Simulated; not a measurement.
# Tl2Se4Al2, a composed functional: a self-consistent calculation at fixed positions

Program: an electronic-structure code (development build), plane waves with its own PAW datasets. The cell is disordered. It was generated, and needn't be a real material.

## Input

Lengths are in Å, energies in eV and positions fractional. Keys for the starting density, mixing and convergence are left out.

```yaml
crystal:
  lattice:
    - [6.077152, 0.158578, -0.442769]
    - [-1.117409, 6.065742, -1.225157]
    - [-0.580684, 1.277909, 5.852824]
  atoms:
    - { symbol: Tl, position: [0.525029, 0.57339, 0.654579] }
    - { symbol: Tl, position: [0.346818, 0.096854, 0.869573] }
    - { symbol: Se, position: [0.558183, 0.017926, 0.393025] }
    - { symbol: Se, position: [0.939942, 0.344634, 0.582788] }
    - { symbol: Se, position: [0.10376, 0.799515, 0.478272] }
    - { symbol: Se, position: [0.903759, 0.579433, 0.060393] }
    - { symbol: Al, position: [0.943784, 0.117817, 0.138049] }
    - { symbol: Al, position: [0.3858, 0.523761, 0.137155] }
kpoints:
  mp_grid: { grid: [3, 3, 3], shift: [0.5, 0.5, 0.0] }
magnetization:
  spin_polarized: false
scf:
  occupations: { method: fermi_dirac }
  lower_state_search: "off"
hamiltonian:
  pseudopotentials: { kind: paw }
  xc: { exchange: r2scan, correlation: pbe }
basis:
  ecutwfc: 500
```

## Result

- Free energy: -45902.2152 eV per cell, -5737.7769 eV per atom (its zero depends on the PAW datasets)
- Energy extrapolated to zero smearing: -45902.1281 eV per cell
- Valence electrons: 96
- k-points at the start of the run: 14
- Spin: not polarised

Electrons near each atom are the smooth valence density's integral over a sphere (radii in Å: Tl 1.40, Se 1.40, Al 1.40). The spheres may overlap, only waves up to 11 Å⁻¹ are summed, and the values aren't ionic charges.

| Atom | Electrons |
|---|---|
| Tl 1 | 11.18 |
| Tl 2 | 11.17 |
| Se 3 | 14.77 |
| Se 4 | 14.74 |
| Se 5 | 14.77 |
| Se 6 | 14.79 |
| Al 7 | 1.51 |
| Al 8 | 1.55 |

Long-wave Fourier components of the smooth valence density, as its integral over the cell times exp(-iG·r), in electrons:

| h k l | d, Å | Re | Im |
|---|---|---|---|
| 0 1 0 | 6.228 | -3.32 | 4.65 |
| 1 0 0 | 5.961 | 6.69 | 2.17 |
| 0 0 1 | 5.940 | -20.9 | 4.86 |
| 1 -1 0 | 4.628 | -23.7 | -18.2 |
| 1 0 -1 | 4.586 | -5.94 | 4.08 |
| 0 1 1 | 4.321 | -0.33 | -11.4 |
| 0 1 -1 | 4.276 | -17.2 | 6.76 |
| 1 1 0 | 4.043 | -15.5 | -8.70 |
| 1 0 1 | 3.909 | 6.38 | -2.06 |
| 1 -1 -1 | 3.907 | 15.4 | -24.8 |
| 1 1 -1 | 3.511 | -33.7 | -8.65 |
| 1 -1 1 | 3.439 | 10.3 | -2.50 |
| 1 1 1 | 3.196 | -2.64 | 5.97 |
| 0 2 0 | 3.114 | 11.0 | -7.98 |

This state isn't known to be the ground state.
